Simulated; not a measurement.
# N2Zn2Li, r2SCAN: a self-consistent calculation at fixed positions

Program: an electronic-structure code (development build), plane waves with its own PAW datasets. The cell is a crystal's, with a point defect. It was generated, and needn't be a real material.

## Input

Lengths are in Å, energies in eV and positions fractional. Keys for the starting density, mixing and convergence are left out.

```yaml
crystal:
  lattice:
    - [-2.239483, 4.773078, 2.404839]
    - [2.359375, 0.076915, 2.3709]
    - [2.450995, 2.499647, -0.014705]
  atoms:
    - { symbol: "N", position: [0.994754, 0.980471, 0.019192] }
    - { symbol: "N", position: [0.501011, 0.512795, 0.022882] }
    - { symbol: Zn, position: [0.39114, 0.130937, 0.730692] }
    - { symbol: Zn, position: [0.868309, 0.617286, 0.755821] }
    - { symbol: Li, position: [0.141643, 0.402134, 0.225566] }
kpoints:
  mp_grid: { grid: [4, 6, 6], shift: [0.0, 0.5, 0.5] }
magnetization:
  spin_polarized: false
scf:
  occupations: { method: fermi_dirac }
  lower_state_search: "off"
hamiltonian:
  pseudopotentials: { kind: paw }
  xc: r2scan
basis:
  ecutwfc: 500
```

## Result

- Free energy: -7626.0224 eV per cell, -1525.2045 eV per atom (its zero depends on the PAW datasets)
- Energy extrapolated to zero smearing: -7625.9851 eV per cell
- Valence electrons: 37
- k-points at the start of the run: 72
- Spin: not polarised

Electrons near each atom are the smooth valence density's integral over a sphere (radii in Å: N 1.02, Zn 1.40, Li 1.40). The spheres may overlap, only waves up to 11 Å⁻¹ are summed, and the values aren't ionic charges.

| Atom | Electrons |
|---|---|
| N 1 | 4.81 |
| N 2 | 4.80 |
| Zn 3 | 11.68 |
| Zn 4 | 11.67 |
| Li 5 | 3.89 |

Long-wave Fourier components of the smooth valence density, as its integral over the cell times exp(-iG·r), in electrons:

| h k l | d, Å | Re | Im |
|---|---|---|---|
| 1 0 0 | 5.439 | 0.52 | -0.64 |
| 1 0 1 | 2.964 | -1.12 | -1.09 |
| 0 1 1 | 2.906 | -1.63 | 2.48 |
| 0 1 0 | 2.853 | -1.99 | -0.85 |
| 0 0 1 | 2.834 | 6.16 | 13.5 |
| 1 1 1 | 2.811 | 7.00 | -15.0 |
| 2 0 0 | 2.720 | 6.87 | 14.1 |
| 1 -1 0 | 2.693 | 5.55 | -14.1 |
| 2 0 1 | 2.420 | -11.0 | -0.24 |
| 1 1 0 | 2.387 | -10.9 | 1.00 |
| 1 -1 -1 | 2.372 | -10.9 | 1.93 |
| 2 1 1 | 2.223 | 2.48 | 2.56 |
| 1 0 -1 | 2.221 | 2.97 | 2.15 |
| 2 -1 0 | 2.130 | 2.13 | 1.60 |

This state isn't known to be the ground state.
